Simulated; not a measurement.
# TmTl2BrO4, r2SCAN: a self-consistent calculation at fixed positions

Program: an electronic-structure code (development build), plane waves with its own PAW datasets. The cell is a known structure type with other elements put in, at an estimated volume. It was generated, and needn't be a real material.

## Input

Lengths are in Å, energies in eV and positions fractional. Keys for the starting density, mixing and convergence are left out.

```yaml
crystal:
  lattice:
    - [3.81604, 0.0, 0.0]
    - [0.0, 3.81604, 0.0]
    - [0.0, 0.0, 9.050292]
  atoms:
    - { symbol: Tm, position: [0.0, 0.0, 0.0] }
    - { symbol: Tl, position: [0.5, 0.5, 0.7282] }
    - { symbol: Tl, position: [0.5, 0.5, 0.2718] }
    - { symbol: Br, position: [0.0, 0.0, 0.5] }
    - { symbol: O, position: [0.5, 0.0, 0.853] }
    - { symbol: O, position: [0.0, 0.5, 0.853] }
    - { symbol: O, position: [0.5, 0.0, 0.147] }
    - { symbol: O, position: [0.0, 0.5, 0.147] }
kpoints:
  mp_grid: { grid: [5, 5, 2], shift: [0.0, 0.0, 0.0] }
magnetization:
  spin_polarized: false
scf:
  occupations: { method: fermi_dirac, width: 0.1314 }
  lower_state_search: standard
hamiltonian:
  pseudopotentials: { kind: paw }
  xc: r2scan
basis:
  ecutwfc: 500
```

## Result

- Free energy: -40906.8456 eV per cell, -5113.3557 eV per atom (its zero depends on the PAW datasets)
- Energy extrapolated to zero smearing: -40906.6173 eV per cell
- Valence electrons: 80
- k-points at the start of the run: 12
- Spin: not polarised

Electrons near each atom are the smooth valence density's integral over a sphere (radii in Å: Tm 1.40, Tl 1.40, Br 1.40, O 0.95). The spheres may overlap, only waves up to 11 Å⁻¹ are summed, and the values aren't ionic charges.

| Atom | Electrons |
|---|---|
| Tm 1 | 20.89 |
| Tl 2 | 11.25 |
| Tl 3 | 11.25 |
| Br 4 | 6.02 |
| O 5 | 5.66 |
| O 6 | 5.66 |
| O 7 | 5.66 |
| O 8 | 5.66 |

Long-wave Fourier components of the smooth valence density, as its integral over the cell times exp(-iG·r), in electrons:

| h k l | d, Å | Re | Im |
|---|---|---|---|
| 0 0 1 | 9.050 | 26.3 | 0.00 |
| 0 0 2 | 4.525 | -0.55 | 0.00 |
| 0 1 0 | 3.816 | 4.86 | 0.00 |
| 1 0 0 | 3.816 | 4.86 | 0.00 |
| 0 1 1 | 3.516 | 15.6 | 0.00 |
| 0 1 -1 | 3.516 | 15.6 | 0.00 |
| 1 0 1 | 3.516 | 15.6 | 0.00 |
| 1 0 -1 | 3.516 | 15.6 | 0.00 |
| 0 0 3 | 3.017 | 1.45 | 0.00 |
| 0 1 2 | 2.917 | 31.0 | 0.00 |
| 0 1 -2 | 2.917 | 31.0 | 0.00 |
| 1 0 2 | 2.917 | 31.0 | 0.00 |
| 1 0 -2 | 2.917 | 31.0 | 0.00 |
| 1 1 0 | 2.698 | 12.4 | 0.00 |

This state isn't known to be the ground state.
